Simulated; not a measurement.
# MoC, a composed functional: a self-consistent calculation at fixed positions

Program: an electronic-structure code (development build), plane waves with its own PAW datasets. The cell is a known structure type with other elements put in, at an estimated volume. It was generated, and needn't be a real material.

## Input

Lengths are in Å, energies in eV and positions fractional. Keys for the starting density, mixing and convergence are left out.

```yaml
crystal:
  lattice:
    - [0.0, 2.352489, 2.352489]
    - [2.352489, 0.0, 2.352489]
    - [2.352489, 2.352489, 0.0]
  atoms:
    - { symbol: Mo, position: [0.0, 0.0, 0.0] }
    - { symbol: C, position: [0.5, 0.5, 0.5] }
kpoints:
  mp_grid: { grid: [7, 7, 7], shift: [0.0, 0.0, 0.0] }
magnetization:
  spin_polarized: false
scf:
  occupations: { method: fermi_dirac, width: 0.0612 }
  lower_state_search: "off"
hamiltonian:
  pseudopotentials: { kind: paw }
  xc: { exchange: { slater: 0.39, rpw86: 0.61 }, correlation: lda }
basis:
  ecutwfc: 420
```

## Result

- Free energy: -5217.0797 eV per cell, -2608.5399 eV per atom (its zero depends on the PAW datasets)
- Energy extrapolated to zero smearing: -5217.0696 eV per cell
- Valence electrons: 18
- k-points at the start of the run: 20
- Spin: not polarised

Electrons near each atom are the smooth valence density's integral over a sphere (radii in Å: Mo 1.40, C 1.06). The spheres may overlap, only waves up to 11 Å⁻¹ are summed, and the values aren't ionic charges.

| Atom | Electrons |
|---|---|
| Mo 1 | 12.46 |
| C 2 | 3.69 |

Long-wave Fourier components of the smooth valence density, as its integral over the cell times exp(-iG·r), in electrons:

| h k l | d, Å | Re | Im |
|---|---|---|---|
| 0 1 0 | 2.716 | 4.74 | 0.00 |
| 1 0 0 | 2.716 | 4.74 | 0.00 |
| 1 1 1 | 2.716 | 4.74 | 0.00 |
| 0 0 1 | 2.716 | 4.74 | 0.00 |
| 0 1 1 | 2.353 | 7.35 | 0.00 |
| 1 0 1 | 2.353 | 7.35 | 0.00 |
| 1 1 0 | 2.353 | 7.35 | 0.00 |
| 1 2 1 | 1.663 | 3.61 | 0.00 |
| 2 1 1 | 1.663 | 3.61 | 0.00 |
| 0 1 -1 | 1.663 | 3.61 | 0.00 |
| 1 0 -1 | 1.663 | 3.61 | 0.00 |
| 1 1 2 | 1.663 | 3.61 | 0.00 |
| 1 -1 0 | 1.663 | 3.61 | 0.00 |
| 1 2 2 | 1.419 | 1.55 | 0.00 |

This state isn't known to be the ground state.
